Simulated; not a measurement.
# Rb2H2, PBE: a self-consistent calculation at fixed positions

Program: an electronic-structure code (development build), plane waves with its own PAW datasets. The cell is strained, with displaced atoms. It was generated, and needn't be a real material.

## Input

Lengths are in Å, energies in eV and positions fractional. Keys for the starting density, mixing and convergence are left out.

```yaml
crystal:
  lattice:
    - [-3.136587, 6.164878, 3.084197]
    - [3.064919, -0.025229, 3.062988]
    - [3.061689, 3.05599, -0.021999]
  atoms:
    - { symbol: Rb, position: [0.993239, 0.989215, 0.919461] }
    - { symbol: Rb, position: [0.518243, 0.528233, 0.009535] }
    - { symbol: H, position: [0.218018, 0.714001, 0.436774] }
    - { symbol: H, position: [0.753487, 0.156768, 0.516623] }
kpoints:
  mp_grid: { grid: [3, 5, 5], shift: [0.5, 0.5, 0.0] }
magnetization:
  spin_polarized: false
scf:
  occupations: { method: fermi_dirac, width: 0.036 }
  lower_state_search: "off"
hamiltonian:
  pseudopotentials: { kind: paw }
  xc: pbe
basis:
  ecutwfc: 420
```

## Result

- Free energy: -6566.9122 eV per cell, -1641.7280 eV per atom (its zero depends on the PAW datasets)
- Energy extrapolated to zero smearing: -6566.9122 eV per cell
- Valence electrons: 20
- k-points at the start of the run: 38
- Spin: not polarised

Electrons near each atom are the smooth valence density's integral over a sphere (radii in Å: Rb 1.40, H 0.66). The spheres may overlap, only waves up to 11 Å⁻¹ are summed, and the values aren't ionic charges.

| Atom | Electrons |
|---|---|
| Rb 1 | 7.46 |
| Rb 2 | 7.45 |
| H 3 | 0.59 |
| H 4 | 0.60 |

Long-wave Fourier components of the smooth valence density, as its integral over the cell times exp(-iG·r), in electrons:

| h k l | d, Å | Re | Im |
|---|---|---|---|
| 1 0 0 | 7.156 | 0.33 | 1.18 |
| 0 1 0 | 3.711 | 0.41 | 1.41 |
| 1 0 1 | 3.705 | -1.37 | 3.46 |
| 0 1 1 | 3.690 | -0.57 | 4.14 |
| 2 0 0 | 3.578 | 8.10 | -1.06 |
| 1 -1 0 | 3.562 | 8.31 | 0.75 |
| 0 0 1 | 3.557 | 7.59 | 1.85 |
| 1 1 1 | 3.523 | 7.26 | 0.04 |
| 1 -1 -1 | 3.081 | 9.62 | -2.45 |
| 1 1 0 | 3.079 | 10.0 | 0.08 |
| 2 0 1 | 3.075 | 9.24 | 1.67 |
| 2 -1 0 | 2.839 | -0.56 | 0.40 |
| 1 0 -1 | 2.837 | -0.17 | -1.55 |
| 2 1 1 | 2.809 | -0.70 | 3.77 |

This state isn't known to be the ground state.
